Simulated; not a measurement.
# AlAs, r2SCAN: a self-consistent calculation at fixed positions

Program: an electronic-structure code (development build), plane waves with its own PAW datasets. The cell is a known structure type with other elements put in, at an estimated volume. It was generated, and needn't be a real material.

## Input

Lengths are in Å, energies in eV and positions fractional. Keys for the starting density, mixing and convergence are left out.

```yaml
crystal:
  lattice:
    - [0.0, 2.919046, 2.919046]
    - [2.919046, 0.0, 2.919046]
    - [2.919046, 2.919046, 0.0]
  atoms:
    - { symbol: Al, position: [0.0, 0.0, 0.0] }
    - { symbol: As, position: [0.25, 0.25, 0.25] }
kpoints:
  mp_grid: { grid: [5, 5, 5], shift: [0.0, 0.0, 0.0] }
magnetization:
  spin_polarized: false
scf:
  occupations: { method: gaussian, width: 0.0836 }
  lower_state_search: "off"
hamiltonian:
  pseudopotentials: { kind: paw }
  xc: r2scan
basis:
  ecutwfc: 500
```

## Result

- Free energy: -5406.1450 eV per cell, -2703.0725 eV per atom (its zero depends on the PAW datasets)
- Energy extrapolated to zero smearing: -5406.1450 eV per cell
- Valence electrons: 18
- k-points at the start of the run: 10
- Spin: not polarised

Electrons near each atom are the smooth valence density's integral over a sphere (radii in Å: Al 1.40, As 1.40). The spheres may overlap, only waves up to 11 Å⁻¹ are summed, and the values aren't ionic charges.

| Atom | Electrons |
|---|---|
| Al 1 | 2.03 |
| As 2 | 14.25 |

Long-wave Fourier components of the smooth valence density, as its integral over the cell times exp(-iG·r), in electrons:

| h k l | d, Å | Re | Im |
|---|---|---|---|
| 0 0 1 | 3.371 | 0.69 | -10.9 |
| 0 1 0 | 3.371 | 0.69 | -10.9 |
| 1 0 0 | 3.371 | 0.69 | -10.9 |
| 1 1 1 | 3.371 | 0.69 | 10.9 |
| 0 1 1 | 2.919 | -9.51 | 0.00 |
| 1 0 1 | 2.919 | -9.51 | 0.00 |
| 1 1 0 | 2.919 | -9.51 | 0.00 |
| 0 1 -1 | 2.064 | 7.24 | 0.00 |
| 1 0 -1 | 2.064 | 7.24 | 0.00 |
| 1 1 2 | 2.064 | 7.24 | 0.00 |
| 1 -1 0 | 2.064 | 7.24 | 0.00 |
| 1 2 1 | 2.064 | 7.24 | 0.00 |
| 2 1 1 | 2.064 | 7.24 | 0.00 |
| 0 1 2 | 1.760 | -0.20 | 6.11 |

This state isn't known to be the ground state.
